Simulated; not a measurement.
# YSb, PBE with spin-orbit coupling: a self-consistent calculation at fixed positions

Program: an electronic-structure code (development build), plane waves with its own PAW datasets. The cell is a known structure type with other elements put in, at an estimated volume. It was generated, and needn't be a real material.

## Input

Lengths are in Å, energies in eV and positions fractional. Keys for the starting density, mixing and convergence are left out.

```yaml
crystal:
  lattice:
    - [0.0, 3.123993, 3.123993]
    - [3.123993, 0.0, 3.123993]
    - [3.123993, 3.123993, 0.0]
  atoms:
    - { symbol: "Y", position: [0.0, 0.0, 0.0] }
    - { symbol: Sb, position: [0.5, 0.5, 0.5] }
kpoints:
  mp_grid: { grid: [5, 5, 5], shift: [0.0, 0.0, 0.0] }
magnetization:
  noncollinear: true
  spin_orbit: true
scf:
  occupations: { method: fermi_dirac }
hamiltonian:
  pseudopotentials: { kind: paw_fr }
  xc: pbe
basis:
  ecutwfc: 420
```

## Result

- Free energy: -10338.6521 eV per cell, -5169.3260 eV per atom (its zero depends on the PAW datasets)
- Energy extrapolated to zero smearing: -10338.6454 eV per cell
- Valence electrons: 26
- k-points at the start of the run: 10
- Spin: spinor wavefunctions, with every site's spin moment under 0.01 μB

Electrons near each atom are the smooth valence density's integral over a sphere (radii in Å: Y 1.40, Sb 1.40). The spheres may overlap, only waves up to 11 Å⁻¹ are summed, and the values aren't ionic charges.

| Atom | Electrons |
|---|---|
| Y 1 | 8.79 |
| Sb 2 | 13.28 |

Long-wave Fourier components of the smooth valence density, as its integral over the cell times exp(-iG·r), in electrons:

| h k l | d, Å | Re | Im |
|---|---|---|---|
| 0 0 1 | 3.607 | -4.01 | 0.00 |
| 0 1 0 | 3.607 | -4.01 | 0.00 |
| 1 0 0 | 3.607 | -4.01 | 0.00 |
| 1 1 1 | 3.607 | -4.01 | 0.00 |
| 0 1 1 | 3.124 | 14.6 | 0.00 |
| 1 0 1 | 3.124 | 14.6 | 0.00 |
| 1 1 0 | 3.124 | 14.6 | 0.00 |
| 0 1 -1 | 2.209 | 9.96 | 0.00 |
| 1 0 -1 | 2.209 | 9.96 | 0.00 |
| 1 1 2 | 2.209 | 9.96 | 0.00 |
| 1 2 1 | 2.209 | 9.96 | 0.00 |
| 1 -1 0 | 2.209 | 9.96 | 0.00 |
| 2 1 1 | 2.209 | 9.96 | 0.00 |
| 0 1 2 | 1.884 | -2.82 | 0.00 |

This state isn't known to be the ground state.
